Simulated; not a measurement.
# Ru3EuGa2, PBE: a self-consistent calculation at fixed positions

Program: an electronic-structure code (development build), plane waves with its own PAW datasets. The cell is a known structure type with other elements put in, then strained and with its atoms displaced. It was generated, and needn't be a real material.

## Input

Lengths are in Å, energies in eV and positions fractional. Keys for the starting density, mixing and convergence are left out.

```yaml
crystal:
  lattice:
    - [5.571978, -0.012751, 0.096647]
    - [-2.797031, 4.90987, 0.038666]
    - [0.067556, 0.070212, 4.000348]
  atoms:
    - { symbol: Ru, position: [0.519817, 0.024238, 0.500735] }
    - { symbol: Ru, position: [0.501969, 0.499353, 0.566554] }
    - { symbol: Ru, position: [0.958022, 0.442674, 0.504691] }
    - { symbol: Eu, position: [0.967004, 0.955578, 0.969329] }
    - { symbol: Ga, position: [0.367133, 0.679153, 0.983599] }
    - { symbol: Ga, position: [0.631351, 0.33766, 0.032682] }
kpoints:
  mp_grid: { grid: [4, 4, 5], shift: [0.5, 0.0, 0.5] }
magnetization:
  spin_polarized: false
scf:
  occupations: { method: fermi_dirac }
  lower_state_search: "off"
hamiltonian:
  pseudopotentials: { kind: paw }
  xc: pbe
basis:
  ecutwfc: 420
```

## Result

- Free energy: -33962.4278 eV per cell, -5660.4046 eV per atom (its zero depends on the PAW datasets)
- Energy extrapolated to zero smearing: -33961.9304 eV per cell
- Valence electrons: 91
- k-points at the start of the run: 40
- Spin: not polarised

Electrons near each atom are the smooth valence density's integral over a sphere (radii in Å: Ru 1.40, Eu 1.40, Ga 1.40). The spheres may overlap, only waves up to 11 Å⁻¹ are summed, and the values aren't ionic charges.

| Atom | Electrons |
|---|---|
| Ru 1 | 15.24 |
| Ru 2 | 15.34 |
| Ru 3 | 15.13 |
| Eu 4 | 14.69 |
| Ga 5 | 12.44 |
| Ga 6 | 12.62 |

Long-wave Fourier components of the smooth valence density, as its integral over the cell times exp(-iG·r), in electrons:

| h k l | d, Å | Re | Im |
|---|---|---|---|
| 0 1 0 | 4.901 | -10.3 | -2.43 |
| 1 -1 0 | 4.854 | -6.99 | -0.70 |
| 1 0 0 | 4.831 | -15.5 | 7.85 |
| 0 0 1 | 3.997 | -2.54 | 6.54 |
| 1 0 1 | 3.154 | 8.25 | -3.54 |
| 0 1 1 | 3.152 | 6.40 | 6.49 |
| 1 -1 1 | 3.104 | 11.9 | 4.44 |
| 1 -1 -1 | 3.067 | 16.8 | -7.18 |
| 0 1 -1 | 3.045 | 11.8 | 10.1 |
| 1 0 -1 | 3.010 | 4.64 | -0.77 |
| 1 -2 0 | 2.825 | 15.8 | -6.70 |
| 1 1 0 | 2.812 | 17.8 | 0.48 |
| 2 -1 0 | 2.785 | 15.8 | 0.03 |
| 0 2 0 | 2.451 | 18.8 | 7.85 |

This state isn't known to be the ground state.
